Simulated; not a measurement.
# Pd2F4, r2SCAN: a self-consistent calculation at fixed positions

Program: an electronic-structure code (development build), plane waves with its own PAW datasets. The cell is a known structure type with other elements put in, at an estimated volume. It was generated, and needn't be a real material.

## Input

Lengths are in Å, energies in eV and positions fractional. Keys for the starting density, mixing and convergence are left out.

```yaml
crystal:
  lattice:
    - [4.98192456, 0.0, 0.0]
    - [0.0, 4.98192456, 0.0]
    - [0.0, 0.0, 3.27487646]
  atoms:
    - { symbol: Pd, position: [0.0, 0.0, 0.0], spin: 1.0 }
    - { symbol: Pd, position: [0.5, 0.5, 0.5], spin: -1.0 }
    - { symbol: F, position: [0.304, 0.304, 0.0] }
    - { symbol: F, position: [0.696, 0.696, 0.0] }
    - { symbol: F, position: [0.804, 0.196, 0.5] }
    - { symbol: F, position: [0.196, 0.804, 0.5] }
kpoints:
  mp_grid: { grid: [4, 4, 6], shift: [0.0, 0.0, 0.0] }
magnetization:
  spin_polarized: true
scf:
  occupations: { method: fermi_dirac, width: 0.0284 }
hamiltonian:
  pseudopotentials: { kind: paw }
  xc: r2scan
basis:
  ecutwfc: 500
```

## Result

- Free energy: -17207.3322 eV per cell, -2867.8887 eV per atom (its zero depends on the PAW datasets)
- Energy extrapolated to zero smearing: -17207.3322 eV per cell
- Valence electrons: 64
- k-points at the start of the run: 28
- Spin: collinear
- Total spin moment of the cell: about 0.0 μB

Electrons near each atom are the smooth valence density's integral over a sphere (radii in Å: Pd 1.40, F 0.96). The spheres may overlap, only waves up to 11 Å⁻¹ are summed, and the values aren't ionic charges. The spin moments are the program's own, from other spheres that don't overlap.

| Atom | Electrons | Spin moment, μB |
|---|---|---|
| Pd 1 | 17.00 | 1.32 |
| Pd 2 | 17.00 | -1.32 |
| F 3 | 6.73 | -0.07 |
| F 4 | 6.73 | -0.07 |
| F 5 | 6.73 | 0.07 |
| F 6 | 6.73 | 0.07 |

Long-wave Fourier components of the smooth valence density, as its integral over the cell times exp(-iG·r), in electrons:

| h k l | d, Å | Re | Im |
|---|---|---|---|
| 1 1 0 | 3.523 | 28.1 | 0.00 |
| 1 -1 0 | 3.523 | 28.1 | 0.00 |
| 0 1 1 | 2.737 | 14.5 | 0.00 |
| 0 1 -1 | 2.737 | 14.5 | 0.00 |
| 1 0 1 | 2.737 | 14.5 | 0.00 |
| 1 0 -1 | 2.737 | 14.5 | 0.00 |
| 0 2 0 | 2.491 | 4.49 | 0.00 |
| 2 0 0 | 2.491 | 4.49 | 0.00 |
| 1 1 1 | 2.398 | -16.8 | 0.00 |
| 1 1 -1 | 2.398 | -16.8 | 0.00 |
| 1 -1 1 | 2.398 | 16.8 | 0.00 |
| 1 -1 -1 | 2.398 | 16.8 | 0.00 |
| 1 2 0 | 2.228 | 10.5 | 0.00 |
| 1 -2 0 | 2.228 | -10.5 | 0.00 |

This state isn't known to be the ground state.
